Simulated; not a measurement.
# CrPt, PBE: a self-consistent calculation at fixed positions

Program: an electronic-structure code (development build), plane waves with its own PAW datasets. The cell is a known structure type with other elements put in, at an estimated volume. It was generated, and needn't be a real material.

## Input

Lengths are in Å, energies in eV and positions fractional. Keys for the starting density, mixing and convergence are left out.

```yaml
crystal:
  lattice:
    - [2.744547, 0.0, 0.0]
    - [-1.372274, 2.37685, 0.0]
    - [0.0, 0.0, 4.251634]
  atoms:
    - { symbol: Cr, position: [0.3333, 0.6667, 0.5] }
    - { symbol: Pt, position: [0.0, 0.0, 0.0] }
kpoints:
  mp_grid: { grid: [7, 7, 4], shift: [0.0, 0.0, 0.0] }
magnetization:
  spin_polarized: false
scf:
  occupations: { method: fermi_dirac }
  lower_state_search: "off"
hamiltonian:
  pseudopotentials: { kind: paw }
  xc: pbe
basis:
  ecutwfc: 420
```

## Result

- Free energy: -15900.8172 eV per cell, -7950.4086 eV per atom (its zero depends on the PAW datasets)
- Energy extrapolated to zero smearing: -15900.7837 eV per cell
- Valence electrons: 32
- k-points at the start of the run: 48
- Spin: not polarised

Electrons near each atom are the smooth valence density's integral over a sphere (radii in Å: Cr 1.40, Pt 1.40). The spheres may overlap, only waves up to 11 Å⁻¹ are summed, and the values aren't ionic charges.

| Atom | Electrons |
|---|---|
| Cr 1 | 13.58 |
| Pt 2 | 17.23 |

Long-wave Fourier components of the smooth valence density, as the integral over the cell of the density times exp(-iG·r), in electrons:

| h k l | d, Å | Re | Im |
|---|---|---|---|
| 0 0 1 | 4.252 | 2.52 | 0.00 |
| 0 1 0 | 2.377 | 4.41 | 6.72 |
| 1 0 0 | 2.377 | 4.41 | -6.72 |
| 1 -1 0 | 2.377 | 4.41 | 6.71 |
| 0 0 2 | 2.126 | 14.0 | 0.00 |
| 0 1 1 | 2.075 | 10.1 | -5.89 |
| 0 1 -1 | 2.075 | 10.1 | -5.89 |
| 1 0 1 | 2.075 | 10.1 | 5.89 |
| 1 0 -1 | 2.075 | 10.1 | 5.89 |
| 1 -1 1 | 2.075 | 10.1 | -5.89 |
| 1 -1 -1 | 2.075 | 10.1 | -5.89 |
| 0 1 2 | 1.585 | 1.43 | 4.23 |
| 0 1 -2 | 1.585 | 1.43 | 4.23 |
| 1 0 2 | 1.585 | 1.43 | -4.23 |

This state isn't known to be the ground state. Spin polarisation was switched off, and a magnetic state may lie much lower.
